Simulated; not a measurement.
# Pt3S5Rb2, PBE: a self-consistent calculation at fixed positions

Program: an electronic-structure code (development build), plane waves with its own PAW datasets. The cell is a crystal's, with a point defect. It was generated, and needn't be a real material.

## Input

Lengths are in Å, energies in eV and positions fractional. Keys for the starting density, mixing and convergence are left out.

```yaml
crystal:
  lattice:
    - [-5.557265, -0.019151, 3.333374]
    - [5.564587, 0.019629, 3.345819]
    - [0.027943, 7.056321, 3.340105]
  atoms:
    - { symbol: Pt, position: [0.013664, 0.035611, 0.006395] }
    - { symbol: S, position: [0.718502, 0.053598, 0.218799] }
    - { symbol: S, position: [0.200956, 0.935844, 0.754733] }
    - { symbol: S, position: [0.972838, 0.324016, 0.729069] }
    - { symbol: S, position: [0.090107, 0.729329, 0.191798] }
    - { symbol: Pt, position: [0.999698, 0.487666, 0.018906] }
    - { symbol: Pt, position: [0.538532, 0.011575, 0.981841] }
    - { symbol: Rb, position: [0.600166, 0.636607, 0.717802] }
    - { symbol: Rb, position: [0.360611, 0.38365, 0.294586] }
    - { symbol: S, position: [0.766028, 0.240437, 0.506132] }
kpoints:
  mp_grid: { grid: [4, 4, 3], shift: [0.5, 0.5, 0.5] }
magnetization:
  spin_polarized: false
scf:
  occupations: { method: fermi_dirac }
  lower_state_search: "off"
hamiltonian:
  pseudopotentials: { kind: paw }
  xc: pbe
basis:
  ecutwfc: 420
```

## Result

- Free energy: -48617.0459 eV per cell, -4861.7046 eV per atom (its zero depends on the PAW datasets)
- Energy extrapolated to zero smearing: -48616.9749 eV per cell
- Valence electrons: 102
- k-points at the start of the run: 24
- Spin: not polarised

Electrons near each atom are the smooth valence density's integral over a sphere (radii in Å: Pt 1.40, S 1.32, Rb 1.40). The spheres may overlap, only waves up to 11 Å⁻¹ are summed, and the values aren't ionic charges.

| Atom | Electrons |
|---|---|
| Pt 1 | 16.94 |
| S 2 | 5.44 |
| S 3 | 5.13 |
| S 4 | 5.19 |
| S 5 | 5.38 |
| Pt 6 | 16.97 |
| Pt 7 | 16.84 |
| Rb 8 | 7.45 |
| Rb 9 | 7.45 |
| S 10 | 5.07 |

Long-wave Fourier components of the smooth valence density, as its integral over the cell times exp(-iG·r), in electrons:

| h k l | d, Å | Re | Im |
|---|---|---|---|
| 0 0 1 | 7.056 | 42.2 | 0.10 |
| 1 -1 0 | 5.561 | -15.2 | 8.66 |
| 0 1 1 | 5.317 | 13.5 | 3.16 |
| 1 0 0 | 5.308 | 15.2 | 4.16 |
| 0 1 0 | 5.303 | 11.6 | -8.92 |
| 1 0 1 | 5.295 | 14.2 | -4.02 |
| 1 -1 -1 | 4.382 | -14.2 | 2.11 |
| 1 -1 1 | 4.353 | -12.6 | 4.28 |
| 0 1 2 | 3.643 | 18.3 | -4.98 |
| 1 0 -1 | 3.639 | 17.7 | 0.81 |
| 0 1 -1 | 3.630 | 17.9 | -1.41 |
| 1 0 2 | 3.627 | 17.1 | -2.43 |
| 0 0 2 | 3.528 | 19.0 | -4.89 |
| 1 1 1 | 3.340 | 4.89 | 0.62 |

This state isn't known to be the ground state.
